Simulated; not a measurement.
# Ag8S4, r2SCAN: a self-consistent calculation at fixed positions

Program: an electronic-structure code (development build), plane waves with its own PAW datasets. The cell matches entry 4329108 of the Crystallography Open Database, at 0.968 times its volume per atom.

## Input

Lengths are in Å, energies in eV and positions fractional. Keys for the starting density, mixing and convergence are left out.

```yaml
crystal:
  lattice:
    - [6.65219385, 0.0, 0.0]
    - [0.0, 4.10299403, 0.0]
    - [0.0, 0.0, 7.21552833]
  atoms:
    - { symbol: Ag, position: [0.0285, 0.2303, 0.4079] }
    - { symbol: Ag, position: [0.4715, 0.7697, 0.9079] }
    - { symbol: Ag, position: [0.5285, 0.2697, 0.5921] }
    - { symbol: Ag, position: [0.9715, 0.7303, 0.0921] }
    - { symbol: Ag, position: [0.1274, 0.4074, 0.821] }
    - { symbol: Ag, position: [0.3726, 0.5926, 0.321] }
    - { symbol: Ag, position: [0.6274, 0.0926, 0.179] }
    - { symbol: Ag, position: [0.8726, 0.9074, 0.679] }
    - { symbol: S, position: [0.221, 0.157, 0.145] }
    - { symbol: S, position: [0.279, 0.843, 0.645] }
    - { symbol: S, position: [0.721, 0.343, 0.855] }
    - { symbol: S, position: [0.779, 0.657, 0.355] }
kpoints:
  mp_grid: { grid: [3, 5, 3], shift: [0.0, 0.0, 0.0] }
magnetization:
  spin_polarized: false
scf:
  occupations: { method: fermi_dirac }
  lower_state_search: "off"
hamiltonian:
  pseudopotentials: { kind: paw }
  xc: r2scan
basis:
  ecutwfc: 500
```

## Result

- Free energy: -64453.3130 eV per cell, -5371.1094 eV per atom (its zero depends on the PAW datasets)
- Energy extrapolated to zero smearing: -64453.3071 eV per cell
- Valence electrons: 176
- k-points at the start of the run: 12
- Spin: not polarised

Electrons near each atom are the smooth valence density's integral over a sphere (radii in Å: Ag 1.40, S 1.32). The spheres may overlap, only waves up to 11 Å⁻¹ are summed, and the values aren't ionic charges.

| Atom | Electrons |
|---|---|
| Ag 1 | 18.29 |
| Ag 2 | 18.29 |
| Ag 3 | 18.29 |
| Ag 4 | 18.29 |
| Ag 5 | 18.21 |
| Ag 6 | 18.21 |
| Ag 7 | 18.21 |
| Ag 8 | 18.21 |
| S 9 | 5.57 |
| S 10 | 5.57 |
| S 11 | 5.57 |
| S 12 | 5.57 |

Long-wave Fourier components of the smooth valence density, as the integral over the cell of the density times exp(-iG·r), in electrons:

| h k l | d, Å | Re | Im |
|---|---|---|---|
| 1 0 1 | 4.891 | 0.00 | 3.25 |
| 1 0 -1 | 4.891 | 0.00 | -3.25 |
| 0 0 2 | 3.608 | -16.1 | 0.00 |
| 0 1 1 | 3.567 | 0.00 | 26.6 |
| 0 1 -1 | 3.567 | 0.00 | 26.6 |
| 1 1 0 | 3.492 | 0.00 | 25.0 |
| 1 -1 0 | 3.492 | 0.00 | 25.0 |
| 2 0 0 | 3.326 | 37.5 | 0.00 |
| 1 0 2 | 3.171 | 27.0 | 0.00 |
| 1 0 -2 | 3.171 | -27.0 | 0.00 |
| 1 1 1 | 3.143 | -17.8 | -6.12 |
| 1 1 -1 | 3.143 | -17.8 | 6.12 |
| 1 -1 1 | 3.143 | -17.8 | 6.12 |
| 1 -1 -1 | 3.143 | -17.8 | -6.12 |

This state isn't known to be the ground state.
